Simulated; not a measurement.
# Al2H2O8, PBE: a self-consistent calculation at fixed positions

Program: an electronic-structure code (development build), plane waves with its own PAW datasets. The cell is a known structure type with other elements put in, then strained and with its atoms displaced. It was generated, and needn't be a real material.

## Input

Lengths are in Å, energies in eV and positions fractional. Keys for the starting density, mixing and convergence are left out.

```yaml
crystal:
  lattice:
    - [4.184026, 2.655397, 0.010509]
    - [4.180676, -2.650072, 0.019654]
    - [0.152268, 0.00738, -4.175951]
  atoms:
    - { symbol: Al, position: [0.291862, 0.251017, 0.51573] }
    - { symbol: Al, position: [0.805561, 0.668927, 0.50104] }
    - { symbol: H, position: [0.740229, 0.263481, 0.985602] }
    - { symbol: H, position: [0.231561, 0.794521, 0.010859] }
    - { symbol: O, position: [0.391578, 0.919137, 0.699846] }
    - { symbol: O, position: [0.088003, 0.585849, 0.29991] }
    - { symbol: O, position: [0.600686, 0.071456, 0.291207] }
    - { symbol: O, position: [0.894426, 0.40085, 0.725196] }
    - { symbol: O, position: [0.094157, 0.135195, 0.229066] }
    - { symbol: O, position: [0.916316, 0.841139, 0.788572] }
    - { symbol: O, position: [0.402807, 0.439893, 0.782223] }
    - { symbol: O, position: [0.58234, 0.587029, 0.197812] }
kpoints:
  mp_grid: { grid: [4, 4, 4], shift: [0.5, 0.5, 0.0] }
magnetization:
  spin_polarized: false
scf:
  occupations: { method: fermi_dirac }
  lower_state_search: "off"
hamiltonian:
  pseudopotentials: { kind: paw }
  xc: pbe
basis:
  ecutwfc: 420
```

## Result

- Free energy: -5623.1199 eV per cell, -468.5933 eV per atom (its zero depends on the PAW datasets)
- Energy extrapolated to zero smearing: -5622.9228 eV per cell
- Valence electrons: 56
- k-points at the start of the run: 32
- Spin: not polarised

Electrons near each atom are the smooth valence density's integral over a sphere (radii in Å: Al 1.40, H 0.66, O 0.95). The spheres may overlap, only waves up to 11 Å⁻¹ are summed, and the values aren't ionic charges.

| Atom | Electrons |
|---|---|
| Al 1 | 6.09 |
| Al 2 | 6.96 |
| H 3 | 0.36 |
| H 4 | 0.34 |
| O 5 | 5.56 |
| O 6 | 5.78 |
| O 7 | 5.56 |
| O 8 | 5.72 |
| O 9 | 5.38 |
| O 10 | 5.41 |
| O 11 | 5.46 |
| O 12 | 5.38 |

Long-wave Fourier components of the smooth valence density, as its integral over the cell times exp(-iG·r), in electrons:

| h k l | d, Å | Re | Im |
|---|---|---|---|
| 1 0 0 | 4.482 | 0.53 | -0.48 |
| 0 1 0 | 4.477 | -3.09 | 0.97 |
| 1 1 0 | 4.180 | -3.12 | -0.70 |
| 0 0 1 | 4.176 | -1.93 | 0.31 |
| 1 0 1 | 3.087 | -0.21 | 1.09 |
| 0 1 1 | 3.077 | -3.25 | -0.70 |
| 0 1 -1 | 3.032 | 0.96 | 1.59 |
| 1 0 -1 | 3.025 | -0.54 | 0.74 |
| 1 1 1 | 3.004 | 5.07 | 0.66 |
| 1 1 -1 | 2.907 | 4.88 | -1.53 |
| 1 -1 0 | 2.653 | -0.99 | -0.41 |
| 2 1 0 | 2.468 | -3.18 | 0.10 |
| 1 2 0 | 2.466 | -6.98 | -0.77 |
| 1 -1 1 | 2.243 | 8.91 | -0.34 |

This state isn't known to be the ground state.
